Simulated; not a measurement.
# Co2Fe2, PBE: a self-consistent calculation at fixed positions

Program: an electronic-structure code (development build), plane waves with its own PAW datasets. The cell matches entry 9004229 of the Crystallography Open Database, at 1.034 times its volume per atom.

## Input

Lengths are in Å, energies in eV and positions fractional. Keys for the starting density, mixing and convergence are left out.

```yaml
crystal:
  lattice:
    - [2.88875108, 0.0, 2.88875108]
    - [0.0, 2.88875108, 0.0]
    - [2.88875108, 0.0, -2.88875108]
  atoms:
    - { symbol: Co, position: [0.0, 0.0, 0.0], spin: 3.0 }
    - { symbol: Co, position: [0.5, 0.0, 0.5], spin: 3.0 }
    - { symbol: Fe, position: [0.0, 0.5, 0.5], spin: -4.0 }
    - { symbol: Fe, position: [0.5, 0.5, 0.0], spin: -4.0 }
kpoints:
  mp_grid: { grid: [5, 6, 5], shift: [0.0, 0.5, 0.0] }
magnetization:
  spin_polarized: true
scf:
  occupations: { method: fermi_dirac }
hamiltonian:
  pseudopotentials: { kind: paw }
  xc: pbe
basis:
  ecutwfc: 420
```

## Result

- Free energy: -19213.5384 eV per cell, -4803.3846 eV per atom (its zero depends on the PAW datasets)
- Energy extrapolated to zero smearing: -19213.4969 eV per cell
- Valence electrons: 66
- k-points at the start of the run: 18
- Spin: collinear
- Total spin moment of the cell: about -9.2 μB

Electrons near each atom are the smooth valence density's integral over a sphere (radii in Å: Co 1.39, Fe 1.40). The spheres may overlap, only waves up to 11 Å⁻¹ are summed, and the values aren't ionic charges. The spin moments are the program's own, from other spheres that don't overlap.

| Atom | Electrons | Spin moment, μB |
|---|---|---|
| Co 1 | 16.70 | -1.85 |
| Co 2 | 16.70 | -1.85 |
| Fe 3 | 15.68 | -2.86 |
| Fe 4 | 15.68 | -2.86 |

Long-wave Fourier components of the smooth valence density, as its integral over the cell times exp(-iG·r), in electrons:

| h k l | d, Å | Re | Im |
|---|---|---|---|
| 0 1 0 | 2.889 | 2.35 | 0.00 |
| 1 0 1 | 2.889 | 2.35 | 0.00 |
| 1 0 -1 | 2.889 | 2.35 | 0.00 |
| 0 0 2 | 2.043 | 36.4 | 0.00 |
| 1 1 1 | 2.043 | 36.4 | 0.00 |
| 1 1 -1 | 2.043 | 36.4 | 0.00 |
| 1 -1 1 | 2.043 | 36.4 | 0.00 |
| 1 -1 -1 | 2.043 | 36.4 | 0.00 |
| 2 0 0 | 2.043 | 36.4 | 0.00 |
| 0 1 2 | 1.668 | 2.29 | 0.00 |
| 0 1 -2 | 1.668 | 2.29 | 0.00 |
| 2 1 0 | 1.668 | 2.29 | 0.00 |
| 2 -1 0 | 1.668 | 2.29 | 0.00 |
| 0 2 0 | 1.444 | 24.6 | 0.00 |

This state isn't known to be the ground state.
